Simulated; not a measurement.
# Er4Pt4In4, a composed functional: a self-consistent calculation at fixed positions

Program: an electronic-structure code (development build), plane waves with its own PAW datasets. The cell is a known structure type with other elements put in, then strained and with its atoms displaced. It was generated, and needn't be a real material.

## Input

Lengths are in Å, energies in eV and positions fractional. Keys for the starting density, mixing and convergence are left out.

```yaml
crystal:
  lattice:
    - [6.763377, -0.102638, 0.068625]
    - [-0.065559, 4.578998, -0.053352]
    - [0.075938, -0.09243, 7.704943]
  atoms:
    - { symbol: Er, position: [0.950013, 0.266755, 0.701121] }
    - { symbol: Er, position: [0.527319, 0.771233, 0.207204] }
    - { symbol: Er, position: [0.46023, 0.253809, 0.809524] }
    - { symbol: Er, position: [0.024922, 0.759337, 0.302717] }
    - { symbol: Pt, position: [0.206474, 0.230786, 0.11377] }
    - { symbol: Pt, position: [0.279128, 0.744083, 0.623308] }
    - { symbol: Pt, position: [0.713172, 0.254277, 0.385908] }
    - { symbol: Pt, position: [0.763993, 0.743067, 0.900461] }
    - { symbol: In, position: [0.328905, 0.238569, 0.410539] }
    - { symbol: In, position: [0.181214, 0.748406, 0.897138] }
    - { symbol: In, position: [0.811808, 0.24504, 0.084417] }
    - { symbol: In, position: [0.664016, 0.732901, 0.582951] }
kpoints:
  mp_grid: { grid: [3, 4, 3], shift: [0.5, 0.5, 0.0] }
magnetization:
  spin_polarized: false
scf:
  occupations: { method: fermi_dirac }
  lower_state_search: "off"
hamiltonian:
  pseudopotentials: { kind: paw }
  xc: { exchange: { rpw86: 0.75, slater: 0.25 }, correlation: pbe }
basis:
  ecutwfc: 420
```

## Result

- Free energy: -120546.7863 eV per cell, -10045.5655 eV per atom (its zero depends on the PAW datasets)
- Energy extrapolated to zero smearing: -120545.6797 eV per cell
- Valence electrons: 212
- k-points at the start of the run: 18
- Spin: not polarised

Electrons near each atom are the smooth valence density's integral over a sphere (radii in Å: Er 1.40, Pt 1.40, In 1.40). The spheres may overlap, only waves up to 11 Å⁻¹ are summed, and the values aren't ionic charges.

| Atom | Electrons |
|---|---|
| Er 1 | 20.09 |
| Er 2 | 20.15 |
| Er 3 | 20.13 |
| Er 4 | 20.08 |
| Pt 5 | 17.18 |
| Pt 6 | 17.38 |
| Pt 7 | 17.26 |
| Pt 8 | 17.15 |
| In 9 | 11.88 |
| In 10 | 12.10 |
| In 11 | 11.94 |
| In 12 | 11.86 |

Long-wave Fourier components of the smooth valence density, as its integral over the cell times exp(-iG·r), in electrons:

| h k l | d, Å | Re | Im |
|---|---|---|---|
| 0 0 1 | 7.702 | 1.08 | -0.26 |
| 1 0 0 | 6.760 | -3.39 | 1.86 |
| 1 0 1 | 5.131 | 3.89 | -0.65 |
| 1 0 -1 | 5.032 | -0.32 | 0.44 |
| 0 1 0 | 4.577 | 1.17 | -0.03 |
| 0 1 -1 | 3.975 | -6.87 | 6.22 |
| 0 1 1 | 3.895 | 11.9 | -9.27 |
| 0 0 2 | 3.851 | -29.9 | 3.96 |
| 1 -1 0 | 3.842 | -3.47 | -2.07 |
| 1 1 0 | 3.740 | 0.04 | -4.36 |
| 1 -1 1 | 3.481 | 13.7 | -2.52 |
| 1 -1 -1 | 3.397 | 16.2 | 4.28 |
| 2 0 0 | 3.380 | -8.20 | 0.49 |
| 1 1 -1 | 3.375 | -15.8 | -3.98 |

This state isn't known to be the ground state.
